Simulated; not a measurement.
# Y6S6, a composed functional: a self-consistent calculation at fixed positions

Program: an electronic-structure code (development build), plane waves with its own PAW datasets. The cell is a slab in vacuum. It was generated, and needn't be a real material.

## Input

Lengths are in Å, energies in eV and positions fractional. Keys for the starting density, mixing and convergence are left out.

```yaml
crystal:
  lattice:
    - [4.023761, 0.0, 0.0]
    - [2.056592, -3.335565, 0.0]
    - [0.0, 0.0, 29.528959]
  atoms:
    - { symbol: "Y", position: [0.339782, 0.261702, 0.087554] }
    - { symbol: "Y", position: [0.672774, 0.623127, 0.200143] }
    - { symbol: "Y", position: [0.053781, 0.918488, 0.304403] }
    - { symbol: "Y", position: [0.391404, 0.211134, 0.414367] }
    - { symbol: "Y", position: [0.757133, 0.571799, 0.51796] }
    - { symbol: "Y", position: [0.096166, 0.937977, 0.625213] }
    - { symbol: S, position: [0.291277, 0.304456, 0.012533] }
    - { symbol: S, position: [0.638305, 0.623926, 0.121746] }
    - { symbol: S, position: [0.049959, 0.907667, 0.224836] }
    - { symbol: S, position: [0.390734, 0.242005, 0.334036] }
    - { symbol: S, position: [0.749907, 0.582626, 0.438673] }
    - { symbol: S, position: [0.124193, 0.902548, 0.545258] }
kpoints:
  mp_grid: { grid: [5, 5, 1], shift: [0.0, 0.5, 0.0] }
magnetization:
  spin_polarized: false
scf:
  occupations: { method: fermi_dirac }
  lower_state_search: "off"
hamiltonian:
  pseudopotentials: { kind: paw }
  xc: { exchange: r2scan, correlation: pbe }
basis:
  ecutwfc: 500
```

## Result

- Free energy: -28601.4388 eV per cell, -2383.4532 eV per atom (its zero depends on the PAW datasets)
- Energy extrapolated to zero smearing: -28601.3230 eV per cell
- Valence electrons: 102
- k-points at the start of the run: 13
- Spin: not polarised

Electrons near each atom are the smooth valence density's integral over a sphere (radii in Å: Y 1.40, S 1.32). The spheres may overlap, only waves up to 11 Å⁻¹ are summed, and the values aren't ionic charges.

| Atom | Electrons |
|---|---|
| Y 1 | 9.43 |
| Y 2 | 9.47 |
| Y 3 | 9.33 |
| Y 4 | 9.50 |
| Y 5 | 9.41 |
| Y 6 | 8.85 |
| S 7 | 5.30 |
| S 8 | 5.85 |
| S 9 | 5.95 |
| S 10 | 5.85 |
| S 11 | 6.00 |
| S 12 | 5.91 |

Long-wave Fourier components of the smooth valence density, as its integral over the cell times exp(-iG·r), in electrons:

| h k l | d, Å | Re | Im |
|---|---|---|---|
| 0 0 1 | 29.529 | -21.9 | -39.1 |
| 0 0 2 | 14.764 | 10.1 | -15.0 |
| 0 0 3 | 9.843 | -3.31 | 0.17 |
| 0 0 4 | 7.382 | -3.02 | -7.12 |
| 0 0 5 | 5.906 | 1.71 | -5.15 |
| 0 0 6 | 4.921 | -1.73 | 0.59 |
| 0 0 7 | 4.218 | -5.30 | 0.70 |
| 0 0 8 | 3.691 | -5.18 | -1.35 |
| 1 1 0 | 3.466 | -3.24 | -5.82 |
| 1 1 1 | 3.442 | -5.97 | 11.0 |
| 1 1 -1 | 3.442 | -7.11 | 0.07 |
| 1 0 0 | 3.425 | -0.18 | -5.56 |
| 1 0 1 | 3.402 | -7.26 | 2.44 |
| 1 0 -1 | 3.402 | -8.79 | -9.85 |

This state isn't known to be the ground state.
